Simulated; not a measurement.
# Mn4O8H4, PBE: a self-consistent calculation at fixed positions

Program: an electronic-structure code (development build), plane waves with its own PAW datasets. The cell is a slab in vacuum. It was generated, and needn't be a real material.

## Input

Lengths are in Å, energies in eV and positions fractional. Keys for the starting density, mixing and convergence are left out.

```yaml
crystal:
  lattice:
    - [7.724874, 0.0, 0.0]
    - [1.930033, -7.367805, 0.0]
    - [0.0, 0.0, 10.403846]
  atoms:
    - { symbol: Mn, position: [0.667493, 0.66433, 0.056805] }
    - { symbol: Mn, position: [0.169338, 0.674039, 0.045653] }
    - { symbol: Mn, position: [0.182897, 0.176121, 0.035695] }
    - { symbol: Mn, position: [0.680347, 0.178757, 0.058591] }
    - { symbol: O, position: [0.55216, 0.813082, 0.209422] }
    - { symbol: O, position: [0.816828, 0.059906, 0.204446] }
    - { symbol: O, position: [0.903765, 0.654548, 0.142903] }
    - { symbol: O, position: [0.661583, 0.397472, 0.149492] }
    - { symbol: O, position: [0.06972, 0.31189, 0.200264] }
    - { symbol: O, position: [0.319219, 0.558882, 0.210603] }
    - { symbol: O, position: [0.417515, 0.152349, 0.140296] }
    - { symbol: O, position: [0.158677, 0.90606, 0.147878] }
    - { symbol: H, position: [0.00796, 0.447158, 0.183497] }
    - { symbol: H, position: [0.445962, 0.504547, 0.181124] }
    - { symbol: H, position: [0.460304, 0.032898, 0.175541] }
    - { symbol: H, position: [0.029784, 0.962369, 0.17416] }
kpoints:
  mp_grid: { grid: [3, 3, 1], shift: [0.0, 0.0, 0.0] }
magnetization:
  spin_polarized: false
scf:
  occupations: { method: fermi_dirac }
  lower_state_search: "off"
hamiltonian:
  pseudopotentials: { kind: paw }
  xc: pbe
basis:
  ecutwfc: 420
```

## Result

- Free energy: -20172.3307 eV per cell, -1260.7707 eV per atom (its zero depends on the PAW datasets)
- Energy extrapolated to zero smearing: -20171.7170 eV per cell
- Valence electrons: 112
- k-points at the start of the run: 5
- Spin: not polarised

Electrons near each atom are the smooth valence density's integral over a sphere (radii in Å: Mn 1.40, O 0.95, H 0.66). The spheres may overlap, only waves up to 11 Å⁻¹ are summed, and the values aren't ionic charges.

| Atom | Electrons |
|---|---|
| Mn 1 | 14.07 |
| Mn 2 | 13.94 |
| Mn 3 | 13.93 |
| Mn 4 | 14.35 |
| O 5 | 5.31 |
| O 6 | 5.34 |
| O 7 | 5.38 |
| O 8 | 5.42 |
| O 9 | 5.57 |
| O 10 | 5.58 |
| O 11 | 5.70 |
| O 12 | 5.64 |
| H 13 | 0.91 |
| H 14 | 0.97 |
| H 15 | 1.08 |
| H 16 | 0.94 |

Long-wave Fourier components of the smooth valence density, as its integral over the cell times exp(-iG·r), in electrons:

| h k l | d, Å | Re | Im |
|---|---|---|---|
| 0 0 1 | 10.404 | 76.5 | -62.7 |
| 1 0 0 | 7.473 | -0.74 | -0.99 |
| 0 1 0 | 7.368 | -1.02 | -1.15 |
| 1 1 0 | 6.072 | 1.10 | -0.54 |
| 1 0 1 | 6.069 | 1.87 | 0.64 |
| 1 0 -1 | 6.069 | -1.31 | -2.81 |
| 0 1 1 | 6.013 | -0.60 | -0.71 |
| 0 1 -1 | 6.013 | -0.75 | -2.00 |
| 1 1 1 | 5.244 | 0.52 | -2.02 |
| 1 1 -1 | 5.244 | -0.18 | 0.87 |
| 0 0 2 | 5.202 | 15.3 | -65.0 |
| 1 -1 0 | 4.686 | -0.54 | -1.00 |
| 1 -1 1 | 4.273 | 2.99 | -6.96 |
| 1 -1 -1 | 4.273 | -3.46 | -9.32 |

This state isn't known to be the ground state.
